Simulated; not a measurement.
# CrF6K2Na, r2SCAN: a self-consistent calculation at fixed positions

Program: an electronic-structure code (development build), plane waves with its own PAW datasets. The cell is disordered. It was generated, and needn't be a real material.

## Input

Lengths are in Å, energies in eV and positions fractional. Keys for the starting density, mixing and convergence are left out.

```yaml
crystal:
  lattice:
    - [5.727783, 0.124274, 0.150835]
    - [0.148122, 5.231028, -0.158069]
    - [-0.300731, 0.349992, 5.122724]
  atoms:
    - { symbol: Cr, position: [0.811638, 0.293866, 0.294863] }
    - { symbol: F, position: [0.138931, 0.094405, 0.207071] }
    - { symbol: F, position: [0.79805, 0.70657, 0.405002] }
    - { symbol: F, position: [0.058565, 0.823824, 0.491462] }
    - { symbol: F, position: [0.127916, 0.256197, 0.855736] }
    - { symbol: F, position: [0.321779, 0.032388, 0.968667] }
    - { symbol: F, position: [0.963575, 0.476784, 0.63073] }
    - { symbol: K, position: [0.419216, 0.523999, 0.606815] }
    - { symbol: K, position: [0.756248, 0.001218, 0.804719] }
    - { symbol: Na, position: [0.12496, 0.631902, 0.096696] }
kpoints:
  mp_grid: { grid: [3, 4, 4], shift: [0.5, 0.0, 0.0] }
magnetization:
  spin_polarized: false
scf:
  occupations: { method: cold, width: 0.2393 }
  lower_state_search: "off"
hamiltonian:
  pseudopotentials: { kind: paw }
  xc: r2scan
basis:
  ecutwfc: 500
```

## Result

- Free energy: -12801.4494 eV per cell, -1280.1449 eV per atom (its zero depends on the PAW datasets)
- Energy extrapolated to zero smearing: -12801.4543 eV per cell
- Valence electrons: 83
- k-points at the start of the run: 26
- Spin: not polarised

Electrons near each atom are the smooth valence density's integral over a sphere (radii in Å: Cr 1.40, F 0.96, K 1.40, Na 1.40). The spheres may overlap, only waves up to 11 Å⁻¹ are summed, and the values aren't ionic charges.

| Atom | Electrons |
|---|---|
| Cr 1 | 12.82 |
| F 2 | 6.72 |
| F 3 | 6.72 |
| F 4 | 6.75 |
| F 5 | 6.68 |
| F 6 | 6.71 |
| F 7 | 6.68 |
| K 8 | 7.88 |
| K 9 | 7.89 |
| Na 10 | 8.28 |

Long-wave Fourier components of the smooth valence density, as its integral over the cell times exp(-iG·r), in electrons:

| h k l | d, Å | Re | Im |
|---|---|---|---|
| 1 0 0 | 5.721 | 24.7 | -1.04 |
| 0 1 0 | 5.225 | -2.05 | -4.85 |
| 0 0 1 | 5.137 | -4.42 | -4.00 |
| 1 1 0 | 3.959 | -0.04 | -4.15 |
| 1 0 -1 | 3.886 | -7.82 | -7.49 |
| 1 -1 0 | 3.765 | -4.64 | -2.61 |
| 1 0 1 | 3.762 | 1.93 | -22.9 |
| 0 1 1 | 3.735 | 11.6 | -8.84 |
| 0 1 -1 | 3.596 | 13.8 | -8.86 |
| 1 1 1 | 3.145 | -15.3 | -12.5 |
| 1 1 -1 | 3.127 | 0.29 | 6.31 |
| 1 -1 -1 | 3.110 | 6.95 | -2.59 |
| 1 -1 1 | 2.969 | -15.1 | 10.1 |
| 2 0 0 | 2.861 | -8.74 | -0.58 |

This state isn't known to be the ground state.
